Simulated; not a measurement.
# Sn4F9O2, PBE: a self-consistent calculation at fixed positions

Program: an electronic-structure code (development build), plane waves with its own PAW datasets. The cell is a crystal's, with a point defect. It was generated, and needn't be a real material.

## Input

Lengths are in Å, energies in eV and positions fractional. Keys for the starting density, mixing and convergence are left out.

```yaml
crystal:
  lattice:
    - [4.702828, 3.313475, -0.020934]
    - [4.615489, -3.193044, 0.044955]
    - [-0.93459, -3.190513, -7.507411]
  atoms:
    - { symbol: Sn, position: [0.704965, 0.032493, 0.665727] }
    - { symbol: Sn, position: [0.287415, 0.976183, 0.311548] }
    - { symbol: Sn, position: [0.002965, 0.513454, 0.48723] }
    - { symbol: Sn, position: [0.495337, 0.521176, 0.001434] }
    - { symbol: F, position: [0.791502, 0.266594, 0.510022] }
    - { symbol: F, position: [0.220433, 0.737986, 0.492923] }
    - { symbol: F, position: [0.170416, 0.384524, 0.763184] }
    - { symbol: F, position: [0.826417, 0.638746, 0.241567] }
    - { symbol: F, position: [0.089909, 0.892173, 0.782922] }
    - { symbol: F, position: [0.889078, 0.138961, 0.196252] }
    - { symbol: F, position: [0.662281, 0.294524, 0.797523] }
    - { symbol: F, position: [0.660728, 0.816701, 0.858924] }
    - { symbol: F, position: [0.346092, 0.206882, 0.155134] }
    - { symbol: O, position: [0.678401, 0.835026, 0.494586] }
    - { symbol: O, position: [0.304878, 0.198566, 0.497033] }
kpoints:
  mp_grid: { grid: [4, 4, 3], shift: [0.5, 0.0, 0.5] }
magnetization:
  spin_polarized: false
scf:
  occupations: { method: fermi_dirac }
  lower_state_search: "off"
hamiltonian:
  pseudopotentials: { kind: paw }
  xc: pbe
total_charge: -1
basis:
  ecutwfc: 420
```

## Result

- Free energy: -32501.5036 eV per cell, -2166.7669 eV per atom (its zero depends on the PAW datasets)
- Energy extrapolated to zero smearing: -32501.4995 eV per cell
- Valence electrons: 132
- k-points at the start of the run: 24
- Spin: not polarised

Electrons near each atom are the smooth valence density's integral over a sphere (radii in Å: Sn 1.40, F 0.96, O 0.95). The spheres may overlap, only waves up to 11 Å⁻¹ are summed, and the values aren't ionic charges.

| Atom | Electrons |
|---|---|
| Sn 1 | 13.16 |
| Sn 2 | 12.83 |
| Sn 3 | 12.79 |
| Sn 4 | 11.86 |
| F 5 | 6.77 |
| F 6 | 6.77 |
| F 7 | 6.69 |
| F 8 | 6.78 |
| F 9 | 6.76 |
| F 10 | 6.74 |
| F 11 | 6.76 |
| F 12 | 6.72 |
| F 13 | 6.77 |
| O 14 | 5.83 |
| O 15 | 5.81 |

Long-wave Fourier components of the smooth valence density, as its integral over the cell times exp(-iG·r), in electrons:

| h k l | d, Å | Re | Im |
|---|---|---|---|
| 0 0 1 | 7.537 | -21.2 | 4.18 |
| 1 0 -1 | 5.166 | -5.13 | 4.40 |
| 0 1 0 | 5.093 | 6.11 | -5.36 |
| 1 0 0 | 4.994 | -1.07 | 5.18 |
| 0 1 1 | 4.833 | -7.67 | -1.90 |
| 1 1 0 | 4.624 | -6.12 | 3.05 |
| 1 1 -1 | 4.171 | 38.2 | -9.64 |
| 0 1 -1 | 3.794 | -8.56 | -0.20 |
| 1 0 -2 | 3.779 | -16.0 | -1.82 |
| 0 0 2 | 3.768 | -1.37 | 2.68 |
| 1 1 1 | 3.746 | -5.54 | 4.91 |
| 1 0 1 | 3.582 | -28.8 | -1.00 |
| 0 1 2 | 3.486 | -38.6 | 3.28 |
| 1 -1 -1 | 3.252 | 45.8 | 3.47 |

This state isn't known to be the ground state.
